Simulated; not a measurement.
# Au4Br4Nd2, PBE: a self-consistent calculation at fixed positions

Program: an electronic-structure code (development build), plane waves with its own PAW datasets. The cell is a known structure type with other elements put in, at an estimated volume. It was generated, and needn't be a real material.

## Input

Lengths are in Å, energies in eV and positions fractional. Keys for the starting density, mixing and convergence are left out.

```yaml
crystal:
  lattice:
    - [4.70083121, 4.70083121, 0.0]
    - [7.05124681, 2.3504156, -5.58498256]
    - [2.3504156, 7.05124681, -5.58498256]
  atoms:
    - { symbol: Au, position: [0.25, 0.0, 0.5] }
    - { symbol: Au, position: [0.75, 0.5, 0.0] }
    - { symbol: Au, position: [0.25, 0.5, 0.0] }
    - { symbol: Au, position: [0.75, 0.0, 0.5] }
    - { symbol: Br, position: [0.28, 0.11, 0.11] }
    - { symbol: Br, position: [0.78, 0.61, 0.61] }
    - { symbol: Br, position: [0.22, 0.39, 0.39] }
    - { symbol: Br, position: [0.72, 0.89, 0.89] }
    - { symbol: Nd, position: [0.0, 0.0, 0.0], spin: 3.0 }
    - { symbol: Nd, position: [0.5, 0.5, 0.5], spin: 3.0 }
kpoints:
  mp_grid: { grid: [4, 3, 3], shift: [0.0, 0.5, 0.5] }
magnetization:
  spin_polarized: true
scf:
  occupations: { method: gaussian, width: 0.0359 }
hamiltonian:
  pseudopotentials: { kind: paw }
  xc: pbe
basis:
  ecutwfc: 420
```

## Result

- Free energy: -78390.8092 eV per cell, -7839.0809 eV per atom (its zero depends on the PAW datasets)
- Energy extrapolated to zero smearing: -78390.8048 eV per cell
- Valence electrons: 132
- k-points at the start of the run: 14
- Spin: collinear
- Total spin moment of the cell: about 8.3 μB

Electrons near each atom are the smooth valence density's integral over a sphere (radii in Å: Au 1.40, Br 1.40, Nd 1.40). The spheres may overlap, only waves up to 11 Å⁻¹ are summed, and the values aren't ionic charges. The spin moments are the program's own, from other spheres that don't overlap.

| Atom | Electrons | Spin moment, μB |
|---|---|---|
| Au 1 | 17.76 | 0.02 |
| Au 2 | 17.76 | 0.02 |
| Au 3 | 17.76 | 0.02 |
| Au 4 | 17.76 | 0.02 |
| Br 5 | 6.18 | 0.05 |
| Br 6 | 6.18 | 0.05 |
| Br 7 | 6.18 | 0.05 |
| Br 8 | 6.18 | 0.05 |
| Nd 9 | 11.48 | 3.75 |
| Nd 10 | 11.48 | 3.75 |

Long-wave Fourier components of the smooth valence density, as its integral over the cell times exp(-iG·r), in electrons:

| h k l | d, Å | Re | Im |
|---|---|---|---|
| 0 1 1 | 5.585 | -40.2 | 0.00 |
| 1 1 2 | 4.333 | 4.66 | 0.00 |
| 1 0 1 | 4.333 | 4.67 | 0.00 |
| 1 2 1 | 4.333 | 4.66 | 0.00 |
| 1 1 0 | 4.333 | 4.67 | 0.00 |
| 0 1 -1 | 3.324 | -22.8 | 0.00 |
| 2 2 2 | 3.324 | -22.8 | 0.00 |
| 1 2 3 | 2.919 | 17.9 | 0.00 |
| 1 3 2 | 2.919 | 17.9 | 0.00 |
| 1 0 -1 | 2.919 | 17.9 | 0.00 |
| 1 -1 0 | 2.919 | 17.9 | 0.00 |
| 0 0 2 | 2.856 | 59.4 | 0.00 |
| 0 2 0 | 2.856 | 59.4 | 0.00 |
| 2 3 3 | 2.856 | 59.4 | 0.00 |

This state isn't known to be the ground state. An open f shell has many self-consistent states, and a run often ends in a higher one.
